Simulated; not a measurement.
# AgGa2S4, r2SCAN: a self-consistent calculation at fixed positions

Program: an electronic-structure code (development build), plane waves with its own PAW datasets. The cell is a known structure type with other elements put in, at an estimated volume. It was generated, and needn't be a real material.

## Input

Lengths are in Å, energies in eV and positions fractional. Keys for the starting density, mixing and convergence are left out.

```yaml
crystal:
  lattice:
    - [3.725843, 0.0, 0.0]
    - [-1.862922, 3.226678, 0.0]
    - [0.0, 0.0, 12.29304]
  atoms:
    - { symbol: Ag, position: [0.0, 0.0, 0.5] }
    - { symbol: Ga, position: [0.3333, 0.6667, 0.2092] }
    - { symbol: Ga, position: [0.6667, 0.3333, 0.7908] }
    - { symbol: S, position: [0.3333, 0.6667, 0.8694] }
    - { symbol: S, position: [0.6667, 0.3333, 0.1306] }
    - { symbol: S, position: [0.3333, 0.6667, 0.3927] }
    - { symbol: S, position: [0.6667, 0.3333, 0.6073] }
kpoints:
  mp_grid: { grid: [6, 6, 2], shift: [0.0, 0.0, 0.5] }
magnetization:
  spin_polarized: false
scf:
  occupations: { method: fermi_dirac }
  lower_state_search: "off"
hamiltonian:
  pseudopotentials: { kind: paw }
  xc: r2scan
basis:
  ecutwfc: 500
```

## Result

- Free energy: -18811.4031 eV per cell, -2687.3433 eV per atom (its zero depends on the PAW datasets)
- Energy extrapolated to zero smearing: -18811.3785 eV per cell
- Valence electrons: 69
- k-points at the start of the run: 21
- Spin: not polarised

Electrons near each atom are the smooth valence density's integral over a sphere (radii in Å: Ag 1.40, Ga 1.40, S 1.32). The spheres may overlap, only waves up to 11 Å⁻¹ are summed, and the values aren't ionic charges.

| Atom | Electrons |
|---|---|
| Ag 1 | 18.19 |
| Ga 2 | 12.20 |
| Ga 3 | 12.20 |
| S 4 | 5.37 |
| S 5 | 5.37 |
| S 6 | 5.38 |
| S 7 | 5.38 |

Long-wave Fourier components of the smooth valence density, as its integral over the cell times exp(-iG·r), in electrons:

| h k l | d, Å | Re | Im |
|---|---|---|---|
| 0 0 1 | 12.293 | -13.3 | 0.00 |
| 0 0 2 | 6.146 | -1.64 | 0.00 |
| 0 0 3 | 4.098 | -31.7 | 0.00 |
| 1 0 0 | 3.227 | -2.07 | 0.00 |
| 0 1 0 | 3.227 | -2.07 | 0.00 |
| 1 -1 0 | 3.227 | -2.08 | 0.00 |
| 0 1 1 | 3.121 | -0.24 | 0.00 |
| 0 1 -1 | 3.121 | -29.9 | 0.00 |
| 1 0 1 | 3.121 | -29.9 | 0.00 |
| 1 0 -1 | 3.121 | -0.24 | 0.00 |
| 1 -1 1 | 3.121 | -0.25 | 0.00 |
| 1 -1 -1 | 3.121 | -29.9 | 0.00 |
| 0 0 4 | 3.073 | 12.0 | 0.00 |
| 1 0 2 | 2.857 | 20.3 | 0.00 |

This state isn't known to be the ground state.
